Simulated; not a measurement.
# Pd6Ta2, PBE: a self-consistent calculation at fixed positions

Program: an electronic-structure code (development build), plane waves with its own PAW datasets. The cell is strained, with displaced atoms. It was generated, and needn't be a real material.

## Input

Lengths are in Å, energies in eV and positions fractional. Keys for the starting density, mixing and convergence are left out.

```yaml
crystal:
  lattice:
    - [-2.239092, 1.928009, 4.046643]
    - [4.100962, -0.066331, -0.151198]
    - [2.10643, 6.073501, -4.251943]
  atoms:
    - { symbol: Pd, position: [0.142771, 0.252705, 0.606451] }
    - { symbol: Pd, position: [0.624652, 0.262907, 0.112803] }
    - { symbol: Pd, position: [0.359849, 0.738253, 0.871481] }
    - { symbol: Pd, position: [0.901018, 0.743933, 0.386666] }
    - { symbol: Ta, position: [0.017075, 0.996744, 0.01056] }
    - { symbol: Ta, position: [0.483787, 0.995454, 0.486934] }
    - { symbol: Pd, position: [0.227962, 0.467991, 0.261286] }
    - { symbol: Pd, position: [0.75674, 0.471942, 0.769029] }
kpoints:
  mp_grid: { grid: [4, 5, 3], shift: [0.0, 0.5, 0.5] }
magnetization:
  spin_polarized: false
scf:
  occupations: { method: fermi_dirac }
  lower_state_search: "off"
hamiltonian:
  pseudopotentials: { kind: paw }
  xc: pbe
basis:
  ecutwfc: 420
```

## Result

- Free energy: -61704.3082 eV per cell, -7713.0385 eV per atom (its zero depends on the PAW datasets)
- Energy extrapolated to zero smearing: -61704.2476 eV per cell
- Valence electrons: 134
- k-points at the start of the run: 31
- Spin: not polarised

Electrons near each atom are the smooth valence density's integral over a sphere (radii in Å: Pd 1.40, Ta 1.40). The spheres may overlap, only waves up to 11 Å⁻¹ are summed, and the values aren't ionic charges.

| Atom | Electrons |
|---|---|
| Pd 1 | 17.40 |
| Pd 2 | 17.40 |
| Pd 3 | 17.36 |
| Pd 4 | 17.45 |
| Ta 5 | 10.96 |
| Ta 6 | 10.99 |
| Pd 7 | 17.47 |
| Pd 8 | 17.36 |

Long-wave Fourier components of the smooth valence density, as the integral over the cell of the density times exp(-iG·r), in electrons:

| h k l | d, Å | Re | Im |
|---|---|---|---|
| 0 0 1 | 7.310 | -0.69 | -1.11 |
| 1 0 0 | 4.337 | 3.91 | -5.61 |
| 1 0 -1 | 4.010 | -10.7 | 8.24 |
| 1 -1 -1 | 3.762 | -11.8 | 0.88 |
| 0 0 2 | 3.655 | -3.99 | 5.65 |
| 1 -1 0 | 3.636 | -2.71 | -4.88 |
| 0 1 0 | 3.535 | -13.1 | -4.52 |
| 1 0 1 | 3.501 | -13.4 | 1.76 |
| 0 1 1 | 3.436 | -3.04 | -1.62 |
| 1 -1 -2 | 3.115 | 3.03 | 2.69 |
| 1 0 -2 | 3.034 | -0.33 | -2.24 |
| 0 1 -1 | 2.978 | 0.01 | 0.24 |
| 1 -1 1 | 2.910 | -10.6 | -4.99 |
| 0 1 2 | 2.808 | -9.86 | -2.82 |

This state isn't known to be the ground state.
